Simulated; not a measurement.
# Sr2F2Cl, r2SCANh: a self-consistent calculation at fixed positions

Program: an electronic-structure code (development build), plane waves with its own PAW datasets. The cell is a crystal's, with a point defect. It was generated, and needn't be a real material.

## Input

Lengths are in Å, energies in eV and positions fractional. Keys for the starting density, mixing and convergence are left out.

```yaml
crystal:
  lattice:
    - [3.999262, -0.113814, 0.013964]
    - [-0.113814, 4.095216, -0.08694]
    - [0.023549, -0.146615, 6.720661]
  atoms:
    - { symbol: Sr, position: [0.210766, 0.250092, 0.216991] }
    - { symbol: Sr, position: [0.76106, 0.765407, 0.785846] }
    - { symbol: F, position: [0.791199, 0.248984, 0.999418] }
    - { symbol: F, position: [0.23383, 0.755694, 0.991068] }
    - { symbol: Cl, position: [0.278864, 0.229048, 0.620561] }
kpoints:
  mp_grid: { grid: [3, 3, 2], shift: [0, 0, 0] }
magnetization:
  spin_polarized: false
scf:
  occupations: { method: fermi_dirac, width: 0.033 }
hamiltonian:
  pseudopotentials: { kind: paw }
  xc: r2scanh
basis:
  ecutwfc: 500
```

## Result

The hybrid ran on the mesh above. Its free energy and density were then corrected to a 5×5×3 mesh, by adding the change that an r2SCAN run showed between the two meshes.

- Free energy: -9823.0240 eV per cell, -1964.6048 eV per atom (its zero depends on the PAW datasets)
- Valence electrons: 41
- k-points at the start of the run: 10
- Spin: not polarised

Electrons near each atom are the smooth valence density's integral over a sphere (radii in Å: Sr 1.40, F 0.96, Cl 1.28). The spheres may overlap, only waves up to 11 Å⁻¹ are summed, and the values aren't ionic charges.

| Atom | Electrons |
|---|---|
| Sr 1 | 8.07 |
| Sr 2 | 8.03 |
| F 3 | 6.78 |
| F 4 | 6.77 |
| Cl 5 | 6.31 |

Long-wave Fourier components of the smooth valence density, as its integral over the cell times exp(-iG·r), in electrons:

| h k l | d, Å | Re | Im |
|---|---|---|---|
| 0 0 1 | 6.716 | 12.5 | 4.53 |
| 0 1 0 | 4.088 | 1.51 | -4.82 |
| 1 0 0 | 3.994 | 3.27 | -4.71 |
| 0 1 -1 | 3.560 | 8.04 | 2.24 |
| 1 0 1 | 3.441 | -4.07 | 1.55 |
| 0 1 1 | 3.427 | -7.84 | 3.96 |
| 1 0 -1 | 3.425 | 10.1 | 4.32 |
| 0 0 2 | 3.358 | 2.44 | -3.10 |
| 1 -1 0 | 2.940 | 1.52 | 0.86 |
| 1 1 0 | 2.780 | -1.01 | -1.17 |
| 1 -1 1 | 2.728 | -9.16 | 3.35 |
| 1 -1 -1 | 2.660 | -12.0 | -0.14 |
| 0 1 -2 | 2.651 | 6.69 | 0.04 |
| 1 1 -1 | 2.592 | 12.1 | 0.51 |

This state isn't known to be the ground state.
